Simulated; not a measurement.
# Al10W2, r2SCAN: a self-consistent calculation at fixed positions

Program: an electronic-structure code (development build), plane waves with its own PAW datasets. The cell is a known structure type with other elements put in, at an estimated volume. It was generated, and needn't be a real material.

## Input

Lengths are in Å, energies in eV and positions fractional. Keys for the starting density, mixing and convergence are left out.

```yaml
crystal:
  lattice:
    - [2.455477, 4.253009, 0.0]
    - [-2.455477, 4.253009, 0.0]
    - [0.0, -2.835339, 8.67261]
  atoms:
    - { symbol: Al, position: [0.583, 0.917, 0.75] }
    - { symbol: Al, position: [0.25, 0.583, 0.75] }
    - { symbol: Al, position: [0.917, 0.25, 0.75] }
    - { symbol: Al, position: [0.417, 0.083, 0.25] }
    - { symbol: Al, position: [0.75, 0.417, 0.25] }
    - { symbol: Al, position: [0.083, 0.75, 0.25] }
    - { symbol: W, position: [0.0, 0.0, 0.0] }
    - { symbol: W, position: [0.5, 0.5, 0.5] }
    - { symbol: Al, position: [0.167, 0.167, 0.501] }
    - { symbol: Al, position: [0.333, 0.333, 0.999] }
    - { symbol: Al, position: [0.833, 0.833, 0.499] }
    - { symbol: Al, position: [0.667, 0.667, 0.001] }
kpoints:
  mp_grid: { grid: [4, 4, 2], shift: [0.5, 0.5, 0.0] }
magnetization:
  spin_polarized: false
scf:
  occupations: { method: fermi_dirac }
  lower_state_search: "off"
hamiltonian:
  pseudopotentials: { kind: paw }
  xc: r2scan
basis:
  ecutwfc: 500
```

## Result

- Free energy: -26200.7103 eV per cell, -2183.3925 eV per atom (its zero depends on the PAW datasets)
- Energy extrapolated to zero smearing: -26200.6641 eV per cell
- Valence electrons: 58
- k-points at the start of the run: 12
- Spin: not polarised

Electrons near each atom are the smooth valence density's integral over a sphere (radii in Å: Al 1.40, W 1.40). The spheres may overlap, only waves up to 11 Å⁻¹ are summed, and the values aren't ionic charges.

| Atom | Electrons |
|---|---|
| Al 1 | 2.37 |
| Al 2 | 2.37 |
| Al 3 | 2.37 |
| Al 4 | 2.37 |
| Al 5 | 2.37 |
| Al 6 | 2.37 |
| W 7 | 12.54 |
| W 8 | 12.54 |
| Al 9 | 2.35 |
| Al 10 | 2.35 |
| Al 11 | 2.35 |
| Al 12 | 2.35 |

Long-wave Fourier components of the smooth valence density, as the integral over the cell of the density times exp(-iG·r), in electrons:

| h k l | d, Å | Re | Im |
|---|---|---|---|
| 0 0 2 | 4.336 | 17.7 | 0.00 |
| 0 1 -1 | 4.043 | 17.0 | 0.00 |
| 1 0 -1 | 4.043 | 17.0 | 0.00 |
| 1 1 0 | 4.043 | 17.0 | 0.00 |
| 0 1 1 | 3.560 | 15.8 | 0.00 |
| 1 0 1 | 3.560 | 15.8 | 0.00 |
| 1 1 -2 | 3.560 | 15.8 | 0.00 |
| 0 1 -3 | 2.583 | 11.6 | 0.00 |
| 1 0 -3 | 2.583 | 11.6 | 0.00 |
| 1 1 2 | 2.583 | 11.6 | 0.00 |
| 1 2 -1 | 2.455 | 11.1 | 0.00 |
| 1 -1 0 | 2.455 | 11.2 | 0.00 |
| 2 1 -1 | 2.455 | 11.1 | 0.00 |
| 1 2 0 | 2.363 | -0.22 | 0.00 |

This state isn't known to be the ground state.
